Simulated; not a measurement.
# K2Zn2As2, LDA: a self-consistent calculation at fixed positions

Program: an electronic-structure code (development build), plane waves with its own PAW datasets. The cell is a known structure type with other elements put in, then strained and with its atoms displaced. It was generated, and needn't be a real material.

## Input

Lengths are in Å, energies in eV and positions fractional. Keys for the starting density, mixing and convergence are left out.

```yaml
crystal:
  lattice:
    - [4.435876, -0.00135, 0.069569]
    - [-2.219107, 3.831355, -0.066521]
    - [0.160897, -0.084755, 10.265049]
  atoms:
    - { symbol: K, position: [0.033837, 0.023774, 0.001601] }
    - { symbol: K, position: [0.002991, 0.000797, 0.505069] }
    - { symbol: Zn, position: [0.327424, 0.679891, 0.752785] }
    - { symbol: Zn, position: [0.651796, 0.310244, 0.251009] }
    - { symbol: As, position: [0.337973, 0.686655, 0.252077] }
    - { symbol: As, position: [0.658998, 0.34556, 0.749808] }
kpoints:
  mp_grid: { grid: [5, 5, 2], shift: [0.0, 0.5, 0.0] }
magnetization:
  spin_polarized: false
scf:
  occupations: { method: fermi_dirac }
  lower_state_search: "off"
hamiltonian:
  pseudopotentials: { kind: paw }
  xc: lda
basis:
  ecutwfc: 420
```

## Result

- Free energy: -19034.5477 eV per cell, -3172.4246 eV per atom (its zero depends on the PAW datasets)
- Energy extrapolated to zero smearing: -19034.5464 eV per cell
- Valence electrons: 72
- k-points at the start of the run: 26
- Spin: not polarised

Electrons near each atom are the smooth valence density's integral over a sphere (radii in Å: K 1.40, Zn 1.40, As 1.40). The spheres may overlap, only waves up to 11 Å⁻¹ are summed, and the values aren't ionic charges.

| Atom | Electrons |
|---|---|
| K 1 | 7.81 |
| K 2 | 7.82 |
| Zn 3 | 11.16 |
| Zn 4 | 11.18 |
| As 5 | 14.00 |
| As 6 | 14.00 |

Long-wave Fourier components of the smooth valence density, as the integral over the cell of the density times exp(-iG·r), in electrons:

| h k l | d, Å | Re | Im |
|---|---|---|---|
| 0 0 1 | 10.260 | -0.07 | 0.18 |
| 0 0 2 | 5.130 | -32.7 | 0.21 |
| 1 -1 0 | 3.838 | -9.97 | -2.10 |
| 1 0 0 | 3.837 | -10.3 | -2.16 |
| 0 1 0 | 3.830 | -6.53 | -0.02 |
| 1 -1 1 | 3.637 | 4.57 | 1.58 |
| 1 0 1 | 3.617 | -3.57 | -0.23 |
| 0 1 -1 | 3.608 | -2.91 | 1.64 |
| 1 0 -1 | 3.572 | 3.34 | -2.15 |
| 0 1 1 | 3.569 | 2.77 | -3.15 |
| 1 -1 -1 | 3.554 | -4.41 | -1.98 |
| 0 0 3 | 3.420 | 0.18 | 0.37 |
| 1 -1 2 | 3.127 | 29.9 | 0.24 |
| 1 0 2 | 3.101 | 30.5 | -1.27 |

This state isn't known to be the ground state.
